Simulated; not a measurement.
# Ag4Hg2S4, PBE: a self-consistent calculation at fixed positions

Program: an electronic-structure code (development build), plane waves with its own PAW datasets. The cell is strained, with displaced atoms. It was generated, and needn't be a real material.

## Input

Lengths are in Å, energies in eV and positions fractional. Keys for the starting density, mixing and convergence are left out.

```yaml
crystal:
  lattice:
    - [3.915275, 0.002296, 0.035706]
    - [0.004551, 8.089104, 0.061296]
    - [-1.822203, 0.04706, 6.246045]
  atoms:
    - { symbol: Ag, position: [0.640203, 0.183136, 0.413819] }
    - { symbol: Ag, position: [0.456113, 0.638679, 0.143788] }
    - { symbol: Ag, position: [0.340984, 0.856761, 0.599866] }
    - { symbol: Ag, position: [0.599356, 0.322196, 0.934633] }
    - { symbol: Hg, position: [0.938645, 8.1e-05, 0.99582] }
    - { symbol: Hg, position: [0.988335, 0.45987, 0.516604] }
    - { symbol: S, position: [0.122131, 0.380802, 0.247259] }
    - { symbol: S, position: [0.849558, 0.872199, 0.288572] }
    - { symbol: S, position: [0.753947, 0.612486, 0.763962] }
    - { symbol: S, position: [0.134831, 0.129449, 0.675543] }
kpoints:
  mp_grid: { grid: [5, 3, 3], shift: [0.5, 0.5, 0.5] }
magnetization:
  spin_polarized: false
scf:
  occupations: { method: fermi_dirac }
  lower_state_search: "off"
hamiltonian:
  pseudopotentials: { kind: paw }
  xc: pbe
basis:
  ecutwfc: 420
```

## Result

- Free energy: -61595.3886 eV per cell, -6159.5389 eV per atom (its zero depends on the PAW datasets)
- Energy extrapolated to zero smearing: -61595.3877 eV per cell
- Valence electrons: 140
- k-points at the start of the run: 23
- Spin: not polarised

Electrons near each atom are the smooth valence density's integral over a sphere (radii in Å: Ag 1.40, Hg 1.40, S 1.32). The spheres may overlap, only waves up to 11 Å⁻¹ are summed, and the values aren't ionic charges.

| Atom | Electrons |
|---|---|
| Ag 1 | 18.22 |
| Ag 2 | 17.95 |
| Ag 3 | 18.09 |
| Ag 4 | 17.99 |
| Hg 5 | 18.64 |
| Hg 6 | 19.00 |
| S 7 | 5.74 |
| S 8 | 5.48 |
| S 9 | 5.27 |
| S 10 | 5.45 |

Long-wave Fourier components of the smooth valence density, as its integral over the cell times exp(-iG·r), in electrons:

| h k l | d, Å | Re | Im |
|---|---|---|---|
| 0 1 0 | 8.088 | -0.97 | -9.47 |
| 0 0 1 | 6.262 | -5.04 | -3.46 |
| 0 1 1 | 4.988 | 4.27 | 7.91 |
| 0 1 -1 | 4.915 | 2.25 | -4.47 |
| 0 2 0 | 4.044 | 3.77 | 7.75 |
| 1 0 0 | 3.769 | -7.59 | 11.4 |
| 1 0 -1 | 3.703 | -12.8 | 4.88 |
| 1 1 0 | 3.423 | 27.7 | -3.49 |
| 0 2 1 | 3.421 | -13.4 | -3.55 |
| 1 -1 0 | 3.409 | -16.3 | 2.60 |
| 0 2 -1 | 3.374 | 19.5 | -9.82 |
| 1 -1 -1 | 3.372 | 27.7 | 7.71 |
| 1 1 -1 | 3.362 | 20.9 | 15.4 |
| 0 0 2 | 3.131 | 31.7 | -6.53 |

This state isn't known to be the ground state.
